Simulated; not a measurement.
# Cu4Se4Mn2, r2SCANh: a self-consistent calculation at fixed positions

Program: an electronic-structure code (development build), plane waves with its own PAW datasets. The cell is a known structure type with other elements put in, at an estimated volume. It was generated, and needn't be a real material.

## Input

Lengths are in Å, energies in eV and positions fractional. Keys for the starting density, mixing and convergence are left out.

```yaml
crystal:
  lattice:
    - [0.0, 0.0, 5.482392]
    - [6.131206, 0.0, 0.0]
    - [3.065603, 5.71715, -2.741196]
  atoms:
    - { symbol: Cu, position: [0.14753, 0.19177, 0.29506] }
    - { symbol: Cu, position: [0.85247, 0.80823, 0.70494] }
    - { symbol: Cu, position: [0.35247, 0.48683, 0.70494] }
    - { symbol: Cu, position: [0.64753, 0.51317, 0.29506] }
    - { symbol: Se, position: [0.89752, 0.29268, 0.79504] }
    - { symbol: Se, position: [0.10248, 0.70732, 0.20496] }
    - { symbol: Se, position: [0.60248, 0.08772, 0.20496] }
    - { symbol: Se, position: [0.39752, 0.91228, 0.79504] }
    - { symbol: Mn, position: [0.25, 0.0, 0.0] }
    - { symbol: Mn, position: [0.75, 0.0, 0.0] }
kpoints:
  mp_grid: { grid: [3, 2, 2], shift: [0, 0, 0] }
magnetization:
  spin_polarized: false
scf:
  occupations: { method: gaussian, width: 0.0222 }
hamiltonian:
  pseudopotentials: { kind: paw }
  xc: r2scanh
basis:
  ecutwfc: 500
```

## Result

The hybrid ran on the mesh above. Its free energy and density were then corrected to a 4×4×3 mesh, by adding the change that an r2SCAN run showed between the two meshes.

- Free energy: -56232.8869 eV per cell, -5623.2887 eV per atom (its zero depends on the PAW datasets)
- Valence electrons: 170
- k-points at the start of the run: 6
- Spin: not polarised

Electrons near each atom are the smooth valence density's integral over a sphere (radii in Å: Cu 1.40, Se 1.40, Mn 1.40). The spheres may overlap, only waves up to 11 Å⁻¹ are summed, and the values aren't ionic charges.

| Atom | Electrons |
|---|---|
| Cu 1 | 18.02 |
| Cu 2 | 18.02 |
| Cu 3 | 18.02 |
| Cu 4 | 18.02 |
| Se 5 | 15.37 |
| Se 6 | 15.37 |
| Se 7 | 15.37 |
| Se 8 | 15.37 |
| Mn 9 | 15.75 |
| Mn 10 | 15.75 |

Long-wave Fourier components of the smooth valence density, as its integral over the cell times exp(-iG·r), in electrons:

| h k l | d, Å | Re | Im |
|---|---|---|---|
| 0 0 1 | 5.717 | 23.1 | 0.00 |
| 0 1 0 | 5.403 | 20.7 | 0.00 |
| 0 1 1 | 5.403 | 20.7 | 0.00 |
| 1 1 1 | 3.325 | -8.21 | 0.00 |
| 1 1 -1 | 3.325 | 8.21 | 0.00 |
| 1 -1 0 | 3.325 | 8.21 | 0.00 |
| 1 -1 -2 | 3.325 | -8.21 | 0.00 |
| 0 1 2 | 3.237 | 45.9 | 0.00 |
| 0 1 -1 | 3.237 | 45.9 | 0.00 |
| 0 2 1 | 3.066 | -36.5 | 0.00 |
| 0 0 2 | 2.859 | -63.4 | 0.00 |
| 2 0 -1 | 2.741 | 77.0 | 0.00 |
| 0 2 0 | 2.702 | 18.0 | 0.00 |
| 0 2 2 | 2.702 | 18.0 | 0.00 |

This state isn't known to be the ground state.
